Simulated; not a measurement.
# BaC5, r2SCAN: a self-consistent calculation at fixed positions

Program: an electronic-structure code (development build), plane waves with its own PAW datasets. The cell is a known structure type with other elements put in, at an estimated volume. It was generated, and needn't be a real material.

## Input

Lengths are in Å, energies in eV and positions fractional. Keys for the starting density, mixing and convergence are left out.

```yaml
crystal:
  lattice:
    - [4.660084, 0.0, 0.0]
    - [-2.330042, 4.035755, 0.0]
    - [0.0, 0.0, 3.703655]
  atoms:
    - { symbol: Ba, position: [0.0, 0.0, 0.0] }
    - { symbol: C, position: [0.3333, 0.6667, 0.0] }
    - { symbol: C, position: [0.6666, 0.3333, 0.0] }
    - { symbol: C, position: [0.5, 0.0, 0.5] }
    - { symbol: C, position: [0.5, 0.5, 0.5] }
    - { symbol: C, position: [0.0, 0.5, 0.5] }
kpoints:
  mp_grid: { grid: [5, 5, 5], shift: [0.0, 0.0, 0.0] }
magnetization:
  spin_polarized: false
scf:
  occupations: { method: fermi_dirac, width: 0.0227 }
  lower_state_search: "off"
hamiltonian:
  pseudopotentials: { kind: paw }
  xc: r2scan
basis:
  ecutwfc: 500
```

## Result

- Free energy: -7202.1054 eV per cell, -1200.3509 eV per atom (its zero depends on the PAW datasets)
- Energy extrapolated to zero smearing: -7202.1007 eV per cell
- Valence electrons: 30
- k-points at the start of the run: 27
- Spin: not polarised

Electrons near each atom are the smooth valence density's integral over a sphere (radii in Å: Ba 1.40, C 1.06). The spheres may overlap, only waves up to 11 Å⁻¹ are summed, and the values aren't ionic charges.

| Atom | Electrons |
|---|---|
| Ba 1 | 7.59 |
| C 2 | 3.22 |
| C 3 | 3.22 |
| C 4 | 3.19 |
| C 5 | 3.19 |
| C 6 | 3.19 |

Long-wave Fourier components of the smooth valence density, as its integral over the cell times exp(-iG·r), in electrons:

| h k l | d, Å | Re | Im |
|---|---|---|---|
| 0 1 0 | 4.036 | -0.36 | 0.00 |
| 1 0 0 | 4.036 | -0.36 | 0.00 |
| 1 -1 0 | 4.036 | -0.36 | 0.00 |
| 0 0 1 | 3.704 | 2.14 | 0.00 |
| 0 1 1 | 2.729 | 2.78 | 0.00 |
| 0 1 -1 | 2.729 | 2.78 | 0.00 |
| 1 0 1 | 2.729 | 2.78 | 0.00 |
| 1 0 -1 | 2.729 | 2.78 | 0.00 |
| 1 -1 1 | 2.729 | 2.78 | 0.00 |
| 1 -1 -1 | 2.729 | 2.78 | 0.00 |
| 1 1 0 | 2.330 | 3.14 | 0.00 |
| 1 -2 0 | 2.330 | 3.14 | 0.00 |
| 2 -1 0 | 2.330 | 3.14 | 0.00 |
| 0 2 0 | 2.018 | 3.12 | 0.00 |

This state isn't known to be the ground state.
